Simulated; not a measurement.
# Hg2Ce2Cu2Se6, RPBE: a self-consistent calculation at fixed positions

Program: an electronic-structure code (development build), plane waves with its own PAW datasets. The cell is a known structure type with other elements put in, then strained and with its atoms displaced. It was generated, and needn't be a real material.

## Input

Lengths are in Å, energies in eV and positions fractional. Keys for the starting density, mixing and convergence are left out.

```yaml
crystal:
  lattice:
    - [4.218795, 0.005943, -0.093913]
    - [2.098683, -7.556769, -0.155257]
    - [0.243092, -0.155475, -10.662678]
  atoms:
    - { symbol: Hg, position: [0.450378, 0.068611, 0.760259] }
    - { symbol: Hg, position: [0.523561, 0.918443, 0.260449] }
    - { symbol: Ce, position: [0.024934, 0.006917, 0.013035] }
    - { symbol: Ce, position: [0.942821, 0.013495, 0.500951] }
    - { symbol: Cu, position: [0.710978, 0.549298, 0.758354] }
    - { symbol: Cu, position: [0.258774, 0.486765, 0.265718] }
    - { symbol: Se, position: [0.342537, 0.246518, 0.945301] }
    - { symbol: Se, position: [0.619524, 0.744863, 0.438099] }
    - { symbol: Se, position: [0.583179, 0.761209, 0.049632] }
    - { symbol: Se, position: [0.342686, 0.288482, 0.5563] }
    - { symbol: Se, position: [0.106892, 0.867677, 0.769763] }
    - { symbol: Se, position: [0.955937, 0.11136, 0.251314] }
kpoints:
  mp_grid: { grid: [5, 3, 2], shift: [0.5, 0.5, 0.5] }
magnetization:
  spin_polarized: false
scf:
  occupations: { method: gaussian, width: 0.0823 }
  lower_state_search: "off"
hamiltonian:
  pseudopotentials: { kind: paw }
  xc: rpbe
basis:
  ecutwfc: 420
```

## Result

- Free energy: -86940.9990 eV per cell, -7245.0832 eV per atom (its zero depends on the PAW datasets)
- Energy extrapolated to zero smearing: -86940.9622 eV per cell
- Valence electrons: 198
- k-points at the start of the run: 15
- Spin: not polarised

Electrons near each atom are the smooth valence density's integral over a sphere (radii in Å: Hg 1.40, Ce 1.40, Cu 1.40, Se 1.40). The spheres may overlap, only waves up to 11 Å⁻¹ are summed, and the values aren't ionic charges.

| Atom | Electrons |
|---|---|
| Hg 1 | 18.83 |
| Hg 2 | 18.98 |
| Ce 3 | 9.53 |
| Ce 4 | 9.33 |
| Cu 5 | 17.83 |
| Cu 6 | 17.82 |
| Se 7 | 15.19 |
| Se 8 | 15.21 |
| Se 9 | 15.10 |
| Se 10 | 14.95 |
| Se 11 | 15.16 |
| Se 12 | 15.29 |

Long-wave Fourier components of the smooth valence density, as its integral over the cell times exp(-iG·r), in electrons:

| h k l | d, Å | Re | Im |
|---|---|---|---|
| 0 0 1 | 10.651 | 1.35 | -0.91 |
| 0 1 0 | 7.557 | 36.2 | 5.85 |
| 0 1 1 | 6.250 | 15.9 | -0.83 |
| 0 1 -1 | 6.081 | -1.85 | 3.03 |
| 0 0 2 | 5.326 | -35.3 | 13.2 |
| 0 1 2 | 4.414 | -6.07 | -5.35 |
| 0 1 -2 | 4.295 | 2.41 | -7.69 |
| 1 0 0 | 4.065 | -33.5 | -12.4 |
| 1 1 0 | 4.057 | -28.4 | -10.4 |
| 1 1 1 | 3.857 | 5.79 | -10.7 |
| 1 0 1 | 3.843 | -1.73 | -7.59 |
| 0 2 0 | 3.779 | 11.2 | -0.52 |
| 1 0 -1 | 3.753 | 0.92 | -1.10 |
| 1 1 -1 | 3.728 | -5.02 | -5.81 |

This state isn't known to be the ground state.
